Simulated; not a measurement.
# Os2Bi2Sb2, r2SCAN: a self-consistent calculation at fixed positions

Program: an electronic-structure code (development build), plane waves with its own PAW datasets. The cell is a known structure type with other elements put in, at an estimated volume. It was generated, and needn't be a real material.

## Input

Lengths are in Å, energies in eV and positions fractional. Keys for the starting density, mixing and convergence are left out.

```yaml
crystal:
  lattice:
    - [4.57527435, 0.0, 0.0]
    - [-2.28763717, 3.96230907, 0.0]
    - [0.0, 0.0, 8.21637894]
  atoms:
    - { symbol: Os, position: [0.0, 0.0, 0.25] }
    - { symbol: Os, position: [0.0, 0.0, 0.75] }
    - { symbol: Bi, position: [0.3333, 0.6667, 0.044] }
    - { symbol: Bi, position: [0.6666, 0.3333, 0.544] }
    - { symbol: Sb, position: [0.3333, 0.6667, 0.48] }
    - { symbol: Sb, position: [0.6666, 0.3333, 0.98] }
kpoints:
  mp_grid: { grid: [5, 5, 3], shift: [0.0, 0.0, 0.5] }
magnetization:
  spin_polarized: false
scf:
  occupations: { method: fermi_dirac, width: 0.054 }
  lower_state_search: "off"
hamiltonian:
  pseudopotentials: { kind: paw }
  xc: r2scan
basis:
  ecutwfc: 500
```

## Result

- Free energy: -60602.8818 eV per cell, -10100.4803 eV per atom (its zero depends on the PAW datasets)
- Energy extrapolated to zero smearing: -60602.8297 eV per cell
- Valence electrons: 92
- k-points at the start of the run: 24
- Spin: not polarised

Electrons near each atom are the smooth valence density's integral over a sphere (radii in Å: Os 1.40, Bi 1.40, Sb 1.40). The spheres may overlap, only waves up to 11 Å⁻¹ are summed, and the values aren't ionic charges.

| Atom | Electrons |
|---|---|
| Os 1 | 14.44 |
| Os 2 | 14.44 |
| Bi 3 | 12.98 |
| Bi 4 | 12.98 |
| Sb 5 | 13.19 |
| Sb 6 | 13.19 |

Long-wave Fourier components of the smooth valence density, as its integral over the cell times exp(-iG·r), in electrons:

| h k l | d, Å | Re | Im |
|---|---|---|---|
| 0 0 2 | 4.108 | 15.2 | -5.40 |
| 0 1 0 | 3.962 | 2.16 | 0.00 |
| 1 0 0 | 3.962 | 2.15 | -0.01 |
| 1 -1 0 | 3.962 | 2.15 | -0.01 |
| 0 1 1 | 3.569 | 6.57 | -1.83 |
| 0 1 -1 | 3.569 | -6.57 | -1.83 |
| 1 0 1 | 3.569 | -6.57 | 1.83 |
| 1 0 -1 | 3.569 | 6.57 | 1.83 |
| 1 -1 1 | 3.569 | 6.57 | -1.83 |
| 1 -1 -1 | 3.569 | -6.57 | -1.83 |
| 0 1 2 | 2.852 | -31.7 | 1.77 |
| 0 1 -2 | 2.852 | -31.7 | -1.77 |
| 1 0 2 | 2.852 | -31.7 | 1.76 |
| 1 0 -2 | 2.852 | -31.7 | -1.77 |

This state isn't known to be the ground state.
